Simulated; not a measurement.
# Y2Te2, PBE: a self-consistent calculation at fixed positions

Program: an electronic-structure code (development build), plane waves with its own PAW datasets. The cell is strained, with displaced atoms. It was generated, and needn't be a real material.

## Input

Lengths are in Å, energies in eV and positions fractional. Keys for the starting density, mixing and convergence are left out.

```yaml
crystal:
  lattice:
    - [-2.895205, -0.139919, 2.844172]
    - [3.098957, 0.032917, 3.047923]
    - [0.172836, 6.374409, -0.107003]
  atoms:
    - { symbol: "Y", position: [0.000596, 0.989602, 0.983981] }
    - { symbol: "Y", position: [0.507551, 0.486127, 0.500461] }
    - { symbol: Te, position: [0.98192, 0.001652, 0.501179] }
    - { symbol: Te, position: [0.517455, 0.508831, 0.004288] }
kpoints:
  mp_grid: { grid: [5, 4, 3], shift: [0.0, 0.5, 0.5] }
magnetization:
  spin_polarized: false
scf:
  occupations: { method: fermi_dirac }
  lower_state_search: "off"
hamiltonian:
  pseudopotentials: { kind: paw }
  xc: pbe
basis:
  ecutwfc: 420
```

## Result

- Free energy: -21662.2408 eV per cell, -5415.5602 eV per atom (its zero depends on the PAW datasets)
- Energy extrapolated to zero smearing: -21662.2103 eV per cell
- Valence electrons: 54
- k-points at the start of the run: 30
- Spin: not polarised

Electrons near each atom are the smooth valence density's integral over a sphere (radii in Å: Y 1.40, Te 1.40). The spheres may overlap, only waves up to 11 Å⁻¹ are summed, and the values aren't ionic charges.

| Atom | Electrons |
|---|---|
| Y 1 | 8.94 |
| Y 2 | 8.94 |
| Te 3 | 14.33 |
| Te 4 | 14.33 |

Long-wave Fourier components of the smooth valence density, as its integral over the cell times exp(-iG·r), in electrons:

| h k l | d, Å | Re | Im |
|---|---|---|---|
| 0 0 1 | 6.363 | -0.05 | 0.67 |
| 0 1 0 | 4.346 | 0.03 | 0.39 |
| 1 0 0 | 4.052 | 0.00 | 2.93 |
| 0 1 1 | 3.612 | -9.20 | 2.71 |
| 0 1 -1 | 3.566 | -9.12 | 0.69 |
| 1 0 -1 | 3.523 | -8.96 | -1.35 |
| 1 0 1 | 3.321 | -8.70 | 0.59 |
| 0 0 2 | 3.182 | 30.9 | 0.43 |
| 1 -1 0 | 2.988 | 28.9 | -0.42 |
| 1 1 0 | 2.939 | 28.3 | -0.04 |
| 1 -1 -1 | 2.767 | 0.05 | -1.57 |
| 1 1 -1 | 2.708 | -0.04 | -2.50 |
| 1 -1 1 | 2.647 | 0.07 | -0.88 |
| 1 1 1 | 2.631 | -0.18 | -1.80 |

This state isn't known to be the ground state.
